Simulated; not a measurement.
# Sb2Si2Nd, r2SCAN: a self-consistent calculation at fixed positions

Program: an electronic-structure code (development build), plane waves with its own PAW datasets. The cell is a known structure type with other elements put in, at an estimated volume. It was generated, and needn't be a real material.

## Input

Lengths are in Å, energies in eV and positions fractional. Keys for the starting density, mixing and convergence are left out.

```yaml
crystal:
  lattice:
    - [0.0, 4.440769, 0.0]
    - [4.440769, 0.0, 0.0]
    - [2.220385, 2.220385, -5.471916]
  atoms:
    - { symbol: Sb, position: [0.75, 0.25, 0.5] }
    - { symbol: Sb, position: [0.25, 0.75, 0.5] }
    - { symbol: Si, position: [0.3725, 0.3725, 0.255] }
    - { symbol: Si, position: [0.6275, 0.6275, 0.745] }
    - { symbol: Nd, position: [0.0, 0.0, 0.0] }
kpoints:
  mp_grid: { grid: [5, 5, 4], shift: [0.0, 0.0, 0.5] }
magnetization:
  spin_polarized: false
scf:
  occupations: { method: gaussian, width: 0.2511 }
  lower_state_search: standard
hamiltonian:
  pseudopotentials: { kind: paw }
  xc: r2scan
basis:
  ecutwfc: 500
```

## Result

- Free energy: -21616.9666 eV per cell, -4323.3933 eV per atom (its zero depends on the PAW datasets)
- Valence electrons: 52
- Spin: not polarised

Electrons near each atom are the smooth valence density's integral over a sphere (radii in Å: Sb 1.40, Si 1.40, Nd 1.40). The spheres may overlap, only waves up to 11 Å⁻¹ are summed, and the values aren't ionic charges.

| Atom | Electrons |
|---|---|
| Sb 1 | 13.40 |
| Sb 2 | 13.40 |
| Si 3 | 3.49 |
| Si 4 | 3.49 |
| Nd 5 | 11.51 |

Long-wave Fourier components of the smooth valence density, as its integral over the cell times exp(-iG·r), in electrons:

| h k l | d, Å | Re | Im |
|---|---|---|---|
| 0 0 1 | 5.472 | -14.4 | 0.00 |
| 0 1 0 | 4.115 | 6.08 | 0.00 |
| 1 0 0 | 4.115 | 6.08 | 0.00 |
| 0 1 1 | 4.115 | 6.08 | 0.00 |
| 1 0 1 | 4.115 | 6.08 | 0.00 |
| 1 1 1 | 3.140 | -9.07 | 0.00 |
| 1 -1 0 | 3.140 | -9.08 | 0.00 |
| 0 1 2 | 2.819 | 7.33 | 0.00 |
| 0 1 -1 | 2.819 | 7.33 | 0.00 |
| 1 0 2 | 2.819 | 7.33 | 0.00 |
| 1 0 -1 | 2.819 | 7.33 | 0.00 |
| 0 0 2 | 2.736 | 20.6 | 0.00 |
| 1 1 0 | 2.724 | 22.0 | 0.00 |
| 1 1 2 | 2.724 | 22.0 | 0.00 |

This state isn't known to be the ground state.
